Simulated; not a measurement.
# CeCo2B2, r2SCAN: a self-consistent calculation at fixed positions

Program: an electronic-structure code (development build), plane waves with its own PAW datasets. The cell is a known structure type with other elements put in, at an estimated volume. It was generated, and needn't be a real material.

## Input

Lengths are in Å, energies in eV and positions fractional. Keys for the starting density, mixing and convergence are left out.

```yaml
crystal:
  lattice:
    - [0.0, 3.573606, 0.0]
    - [3.573606, 0.0, 0.0]
    - [1.786803, 1.786803, -4.690296]
  atoms:
    - { symbol: Ce, position: [0.0, 0.0, 0.0] }
    - { symbol: Co, position: [0.75, 0.25, 0.5] }
    - { symbol: Co, position: [0.25, 0.75, 0.5] }
    - { symbol: B, position: [0.375, 0.375, 0.25] }
    - { symbol: B, position: [0.625, 0.625, 0.75] }
kpoints:
  mp_grid: { grid: [5, 5, 4], shift: [0.0, 0.0, 0.0] }
magnetization:
  spin_polarized: false
scf:
  occupations: { method: fermi_dirac }
  lower_state_search: standard
hamiltonian:
  pseudopotentials: { kind: paw }
  xc: r2scan
basis:
  ecutwfc: 500
```

## Result

- Free energy: -17167.5371 eV per cell, -3433.5074 eV per atom (its zero depends on the PAW datasets)
- Energy extrapolated to zero smearing: -17167.4716 eV per cell
- Valence electrons: 52
- k-points at the start of the run: 33
- Spin: not polarised

Electrons near each atom are the smooth valence density's integral over a sphere (radii in Å: Ce 1.40, Co 1.39, B 1.15). The spheres may overlap, only waves up to 11 Å⁻¹ are summed, and the values aren't ionic charges.

| Atom | Electrons |
|---|---|
| Ce 1 | 9.42 |
| Co 2 | 17.26 |
| Co 3 | 17.26 |
| B 4 | 2.84 |
| B 5 | 2.84 |

Long-wave Fourier components of the smooth valence density, as its integral over the cell times exp(-iG·r), in electrons:

| h k l | d, Å | Re | Im |
|---|---|---|---|
| 0 0 1 | 4.690 | -22.0 | 0.00 |
| 0 1 0 | 3.340 | 3.12 | 0.00 |
| 0 1 1 | 3.340 | 3.12 | 0.00 |
| 1 0 0 | 3.340 | 3.12 | 0.00 |
| 1 0 1 | 3.340 | 3.12 | 0.00 |
| 1 1 1 | 2.527 | -17.7 | 0.00 |
| 1 -1 0 | 2.527 | -17.7 | 0.00 |
| 0 1 2 | 2.353 | 3.77 | 0.00 |
| 0 1 -1 | 2.353 | 3.77 | 0.00 |
| 1 0 2 | 2.353 | 3.77 | 0.00 |
| 1 0 -1 | 2.353 | 3.77 | 0.00 |
| 0 0 2 | 2.345 | 22.4 | 0.00 |
| 1 1 0 | 2.225 | 23.0 | 0.00 |
| 1 1 2 | 2.225 | 23.0 | 0.00 |

This state isn't known to be the ground state.
